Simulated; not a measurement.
# In2PTe4, r2SCAN: a self-consistent calculation at fixed positions

Program: an electronic-structure code (development build), plane waves with its own PAW datasets. The cell is a known structure type with other elements put in, at an estimated volume. It was generated, and needn't be a real material.

## Input

Lengths are in Å, energies in eV and positions fractional. Keys for the starting density, mixing and convergence are left out.

```yaml
crystal:
  lattice:
    - [0.0, 6.044504, 0.0]
    - [6.044504, 0.0, 0.0]
    - [3.022252, 3.022252, -6.043527]
  atoms:
    - { symbol: In, position: [0.75, 0.25, 0.5] }
    - { symbol: P, position: [0.0, 0.0, 0.0] }
    - { symbol: Te, position: [0.365, 0.405, 0.73] }
    - { symbol: Te, position: [0.595, 0.095, 0.27] }
    - { symbol: Te, position: [0.905, 0.865, 0.73] }
    - { symbol: Te, position: [0.135, 0.635, 0.27] }
    - { symbol: In, position: [0.5, 0.5, 0.0] }
kpoints:
  mp_grid: { grid: [4, 4, 3], shift: [0.0, 0.0, 0.5] }
magnetization:
  spin_polarized: false
scf:
  occupations: { method: fermi_dirac }
  lower_state_search: "off"
hamiltonian:
  pseudopotentials: { kind: paw }
  xc: r2scan
basis:
  ecutwfc: 500
```

## Result

- Free energy: -39961.6457 eV per cell, -5708.8065 eV per atom (its zero depends on the PAW datasets)
- Energy extrapolated to zero smearing: -39961.5827 eV per cell
- Valence electrons: 95
- k-points at the start of the run: 26
- Spin: not polarised

Electrons near each atom are the smooth valence density's integral over a sphere (radii in Å: In 1.40, P 1.39, Te 1.40). The spheres may overlap, only waves up to 11 Å⁻¹ are summed, and the values aren't ionic charges.

| Atom | Electrons |
|---|---|
| In 1 | 11.59 |
| P 2 | 4.23 |
| Te 3 | 14.18 |
| Te 4 | 14.18 |
| Te 5 | 14.18 |
| Te 6 | 14.18 |
| In 7 | 11.61 |

Long-wave Fourier components of the smooth valence density, as its integral over the cell times exp(-iG·r), in electrons:

| h k l | d, Å | Re | Im |
|---|---|---|---|
| 0 0 1 | 6.043 | -3.09 | 0.00 |
| 0 1 0 | 5.406 | -7.06 | -5.59 |
| 0 1 1 | 5.406 | -7.06 | 5.59 |
| 1 0 0 | 5.406 | -7.06 | 5.59 |
| 1 0 1 | 5.406 | -7.06 | -5.59 |
| 1 1 1 | 4.274 | 2.15 | 0.00 |
| 1 -1 0 | 4.274 | 2.15 | 0.00 |
| 1 1 0 | 3.490 | 19.3 | 41.4 |
| 1 1 2 | 3.490 | 19.3 | -41.4 |
| 1 -1 1 | 3.490 | 19.3 | 41.4 |
| 1 -1 -1 | 3.490 | 19.3 | -41.4 |
| 0 1 2 | 3.353 | -6.10 | -11.0 |
| 0 1 -1 | 3.353 | -6.10 | 11.0 |
| 1 0 2 | 3.353 | -6.10 | 11.0 |

This state isn't known to be the ground state.
